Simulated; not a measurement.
# ReO6MgSr2, PBE: a self-consistent calculation at fixed positions

Program: an electronic-structure code (development build), plane waves with its own PAW datasets. The cell is strained, with displaced atoms. It was generated, and needn't be a real material.

## Input

Lengths are in Å, energies in eV and positions fractional. Keys for the starting density, mixing and convergence are left out.

```yaml
crystal:
  lattice:
    - [0.102929, 5.534971, 0.070145]
    - [5.444445, 0.102929, -0.151446]
    - [2.881386, 2.769067, -4.152202]
  atoms:
    - { symbol: Re, position: [0.013171, 0.004565, 0.994238] }
    - { symbol: O, position: [0.233618, 0.242201, 0.017108] }
    - { symbol: O, position: [0.236229, 0.754298, 0.992747] }
    - { symbol: O, position: [0.757026, 0.759016, 0.000686] }
    - { symbol: O, position: [0.755459, 0.255254, 0.986506] }
    - { symbol: Mg, position: [0.49829, 0.510758, 0.987774] }
    - { symbol: O, position: [0.240572, 0.256064, 0.503485] }
    - { symbol: O, position: [0.765388, 0.764287, 0.494651] }
    - { symbol: Sr, position: [0.759022, 0.243978, 0.501046] }
    - { symbol: Sr, position: [0.240482, 0.751855, 0.502829] }
kpoints:
  mp_grid: { grid: [4, 4, 5], shift: [0.5, 0.5, 0.5] }
magnetization:
  spin_polarized: false
scf:
  occupations: { method: fermi_dirac }
  lower_state_search: "off"
hamiltonian:
  pseudopotentials: { kind: paw }
  xc: pbe
basis:
  ecutwfc: 420
```

## Result

- Free energy: -23294.1450 eV per cell, -2329.4145 eV per atom (its zero depends on the PAW datasets)
- Energy extrapolated to zero smearing: -23294.0733 eV per cell
- Valence electrons: 81
- k-points at the start of the run: 40
- Spin: not polarised

Electrons near each atom are the smooth valence density's integral over a sphere (radii in Å: Re 1.40, O 0.95, Mg 1.40, Sr 1.40). The spheres may overlap, only waves up to 11 Å⁻¹ are summed, and the values aren't ionic charges.

| Atom | Electrons |
|---|---|
| Re 1 | 14.61 |
| O 2 | 5.76 |
| O 3 | 5.83 |
| O 4 | 5.72 |
| O 5 | 5.74 |
| Mg 6 | 10.12 |
| O 7 | 5.69 |
| O 8 | 5.69 |
| Sr 9 | 8.04 |
| Sr 10 | 8.04 |

Long-wave Fourier components of the smooth valence density, as its integral over the cell times exp(-iG·r), in electrons:

| h k l | d, Å | Re | Im |
|---|---|---|---|
| 0 1 1 | 4.651 | 2.57 | -0.04 |
| 1 0 0 | 4.644 | 5.83 | -0.88 |
| 1 0 1 | 4.532 | 2.10 | -1.11 |
| 0 1 0 | 4.423 | 3.72 | 0.21 |
| 0 0 1 | 4.106 | 16.1 | 1.18 |
| 1 1 1 | 3.954 | 16.1 | -0.48 |
| 1 -1 0 | 3.804 | 16.1 | 0.44 |
| 1 1 2 | 2.878 | 14.6 | 2.80 |
| 1 -1 -1 | 2.873 | 14.6 | -0.17 |
| 1 1 0 | 2.819 | 14.3 | -0.65 |
| 2 0 1 | 2.765 | 13.9 | -1.65 |
| 0 2 1 | 2.718 | 13.7 | -0.97 |
| 1 -1 1 | 2.715 | 13.7 | -0.92 |
| 0 1 2 | 2.500 | -0.14 | -0.18 |

This state isn't known to be the ground state.
